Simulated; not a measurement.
# Mg2Na2Sb2, PBE: a self-consistent calculation at fixed positions

Program: an electronic-structure code (development build), plane waves with its own PAW datasets. The cell matches entry 9008323 of the Crystallography Open Database, at 1.005 times its volume per atom.

## Input

Lengths are in Å, energies in eV and positions fractional. Keys for the starting density, mixing and convergence are left out.

```yaml
crystal:
  lattice:
    - [4.660554, 0.0, 0.0]
    - [0.0, 4.660554, 0.0]
    - [0.0, 0.0, 7.652404]
  atoms:
    - { symbol: Mg, position: [0.0, 0.0, 0.0] }
    - { symbol: Mg, position: [0.5, 0.5, 0.0] }
    - { symbol: Na, position: [0.5, 0.0, 0.63839] }
    - { symbol: Na, position: [0.0, 0.5, 0.36161] }
    - { symbol: Sb, position: [0.5, 0.0, 0.22429] }
    - { symbol: Sb, position: [0.0, 0.5, 0.77571] }
kpoints:
  mp_grid: { grid: [4, 4, 3], shift: [0.5, 0.5, 0.5] }
magnetization:
  spin_polarized: false
scf:
  occupations: { method: fermi_dirac }
  lower_state_search: "off"
hamiltonian:
  pseudopotentials: { kind: paw }
  xc: pbe
basis:
  ecutwfc: 420
```

## Result

- Free energy: -19792.6264 eV per cell, -3298.7711 eV per atom (its zero depends on the PAW datasets)
- Energy extrapolated to zero smearing: -19792.6263 eV per cell
- Valence electrons: 68
- k-points at the start of the run: 6
- Spin: not polarised

Electrons near each atom are the smooth valence density's integral over a sphere (radii in Å: Mg 1.40, Na 1.40, Sb 1.40). The spheres may overlap, only waves up to 11 Å⁻¹ are summed, and the values aren't ionic charges.

| Atom | Electrons |
|---|---|
| Mg 1 | 8.92 |
| Mg 2 | 8.92 |
| Na 3 | 8.20 |
| Na 4 | 8.20 |
| Sb 5 | 13.21 |
| Sb 6 | 13.21 |

Long-wave Fourier components of the smooth valence density, as its integral over the cell times exp(-iG·r), in electrons:

| h k l | d, Å | Re | Im |
|---|---|---|---|
| 0 0 1 | 7.652 | 12.1 | 0.00 |
| 0 1 1 | 3.980 | 0.00 | -10.4 |
| 0 1 -1 | 3.980 | 0.00 | 10.4 |
| 1 0 1 | 3.980 | 0.00 | 10.4 |
| 1 0 -1 | 3.980 | 0.00 | -10.4 |
| 0 0 2 | 3.826 | -7.10 | 0.00 |
| 1 1 0 | 3.296 | -18.2 | 0.00 |
| 1 -1 0 | 3.296 | -18.2 | 0.00 |
| 1 1 1 | 3.027 | 19.9 | 0.00 |
| 1 1 -1 | 3.027 | 19.9 | 0.00 |
| 1 -1 1 | 3.027 | 19.9 | 0.00 |
| 1 -1 -1 | 3.027 | 19.9 | 0.00 |
| 0 1 2 | 2.957 | 0.00 | -18.6 |
| 0 1 -2 | 2.957 | 0.00 | 18.6 |

This state isn't known to be the ground state.
